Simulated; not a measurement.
# Ru6Lu2B4, PBE: a self-consistent calculation at fixed positions

Program: an electronic-structure code (development build), plane waves with its own PAW datasets. The cell matches entry 4331427 of the Crystallography Open Database, at 0.985 times its volume per atom.

## Input

Lengths are in Å, energies in eV and positions fractional. Keys for the starting density, mixing and convergence are left out.

```yaml
crystal:
  lattice:
    - [5.41141072, 0.0, 3.00070137]
    - [-2.70570536, 4.686417, 0.0]
    - [5.41141072, 0.0, -3.00070137]
  atoms:
    - { symbol: Ru, position: [0.0, 0.0, 0.5] }
    - { symbol: Ru, position: [0.5, 0.0, 0.0] }
    - { symbol: Ru, position: [0.0, 0.5, 0.5] }
    - { symbol: Ru, position: [0.5, 0.5, 0.0] }
    - { symbol: Ru, position: [0.25, 0.5, 0.75] }
    - { symbol: Ru, position: [0.75, 0.5, 0.25] }
    - { symbol: Lu, position: [0.0, 0.0, 0.0] }
    - { symbol: Lu, position: [0.5, 0.0, 0.5] }
    - { symbol: B, position: [0.16665, 0.6667, 0.16665] }
    - { symbol: B, position: [0.66665, 0.6667, 0.66665] }
    - { symbol: B, position: [0.3333, 0.3333, 0.3333] }
    - { symbol: B, position: [0.8333, 0.3333, 0.8333] }
kpoints:
  mp_grid: { grid: [4, 4, 4], shift: [0.5, 0.0, 0.5] }
magnetization:
  spin_polarized: false
scf:
  occupations: { method: fermi_dirac, width: 0.0115 }
hamiltonian:
  pseudopotentials: { kind: paw }
  xc: pbe
basis:
  ecutwfc: 420
```

## Result

- Free energy: -65366.0159 eV per cell, -5447.1680 eV per atom (its zero depends on the PAW datasets)
- Energy extrapolated to zero smearing: -65366.0149 eV per cell
- Valence electrons: 158
- k-points at the start of the run: 22
- Spin: not polarised

Electrons near each atom are the smooth valence density's integral over a sphere (radii in Å: Ru 1.40, Lu 1.40, B 1.15). The spheres may overlap, only waves up to 11 Å⁻¹ are summed, and the values aren't ionic charges.

| Atom | Electrons |
|---|---|
| Ru 1 | 15.61 |
| Ru 2 | 15.61 |
| Ru 3 | 15.61 |
| Ru 4 | 15.61 |
| Ru 5 | 15.61 |
| Ru 6 | 15.61 |
| Lu 7 | 22.99 |
| Lu 8 | 22.99 |
| B 9 | 3.25 |
| B 10 | 3.25 |
| B 11 | 3.25 |
| B 12 | 3.25 |

Long-wave Fourier components of the smooth valence density, as its integral over the cell times exp(-iG·r), in electrons:

| h k l | d, Å | Re | Im |
|---|---|---|---|
| 1 0 1 | 4.686 | 11.8 | 0.00 |
| 1 -1 1 | 4.686 | 11.8 | 0.00 |
| 0 1 0 | 4.686 | 11.8 | 0.00 |
| 1 0 -1 | 3.001 | -18.0 | 0.00 |
| 2 -1 2 | 2.706 | 19.1 | 0.00 |
| 1 1 1 | 2.706 | 19.1 | 0.00 |
| 1 -2 1 | 2.706 | 19.1 | 0.00 |
| 0 0 2 | 2.527 | 44.8 | 0.00 |
| 0 1 -2 | 2.527 | 44.8 | 0.00 |
| 2 0 0 | 2.527 | 44.8 | 0.00 |
| 2 -1 0 | 2.527 | 44.8 | 0.00 |
| 1 1 -1 | 2.527 | 44.8 | 0.00 |
| 1 -1 -1 | 2.527 | 44.8 | 0.00 |
| 2 0 2 | 2.343 | 71.0 | 0.00 |

This state isn't known to be the ground state.
